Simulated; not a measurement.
# Ag2As4Ce2, PBE: a self-consistent calculation at fixed positions

Program: an electronic-structure code (development build), plane waves with its own PAW datasets. The cell is strained, with displaced atoms. It was generated, and needn't be a real material.

## Input

Lengths are in Å, energies in eV and positions fractional. Keys for the starting density, mixing and convergence are left out.

```yaml
crystal:
  lattice:
    - [3.963155, 0.012952, -0.037106]
    - [0.012952, 4.052248, 0.063973]
    - [-0.095786, 0.165141, 10.494872]
  atoms:
    - { symbol: Ag, position: [0.740118, 0.139029, 0.99576] }
    - { symbol: Ag, position: [0.162237, 0.741539, 0.017855] }
    - { symbol: As, position: [0.243051, 0.282212, 0.191097] }
    - { symbol: As, position: [0.696248, 0.729526, 0.831772] }
    - { symbol: Ce, position: [0.226793, 0.241544, 0.734223] }
    - { symbol: Ce, position: [0.716389, 0.698185, 0.266773] }
    - { symbol: As, position: [0.749112, 0.303326, 0.48351] }
    - { symbol: As, position: [0.288345, 0.714991, 0.488946] }
kpoints:
  mp_grid: { grid: [5, 5, 2], shift: [0.0, 0.0, 0.5] }
magnetization:
  spin_polarized: false
scf:
  occupations: { method: fermi_dirac }
  lower_state_search: "off"
hamiltonian:
  pseudopotentials: { kind: paw }
  xc: pbe
basis:
  ecutwfc: 420
```

## Result

- Free energy: -47761.0796 eV per cell, -5970.1350 eV per atom (its zero depends on the PAW datasets)
- Energy extrapolated to zero smearing: -47760.8659 eV per cell
- Valence electrons: 122
- k-points at the start of the run: 25
- Spin: not polarised

Electrons near each atom are the smooth valence density's integral over a sphere (radii in Å: Ag 1.40, As 1.40, Ce 1.40). The spheres may overlap, only waves up to 11 Å⁻¹ are summed, and the values aren't ionic charges.

| Atom | Electrons |
|---|---|
| Ag 1 | 18.36 |
| Ag 2 | 18.36 |
| As 3 | 14.27 |
| As 4 | 14.28 |
| Ce 5 | 9.33 |
| Ce 6 | 9.52 |
| As 7 | 14.10 |
| As 8 | 14.06 |

Long-wave Fourier components of the smooth valence density, as its integral over the cell times exp(-iG·r), in electrons:

| h k l | d, Å | Re | Im |
|---|---|---|---|
| 0 0 1 | 10.490 | 17.8 | -4.96 |
| 0 0 2 | 5.245 | 24.9 | 4.16 |
| 0 1 0 | 4.051 | -3.42 | 3.71 |
| 1 0 0 | 3.963 | 0.15 | 1.83 |
| 0 1 1 | 3.820 | 6.90 | 8.64 |
| 0 1 -1 | 3.739 | 20.1 | 0.26 |
| 1 0 -1 | 3.730 | 17.0 | 5.24 |
| 1 0 1 | 3.684 | -1.54 | 0.74 |
| 0 0 3 | 3.497 | -11.6 | -4.53 |
| 0 1 2 | 3.256 | -8.06 | 5.16 |
| 1 0 -2 | 3.190 | 26.7 | 10.7 |
| 0 1 -2 | 3.158 | 19.4 | 6.17 |
| 1 0 2 | 3.134 | -16.1 | -0.57 |
| 1 1 0 | 2.842 | 11.9 | 6.13 |

This state isn't known to be the ground state.
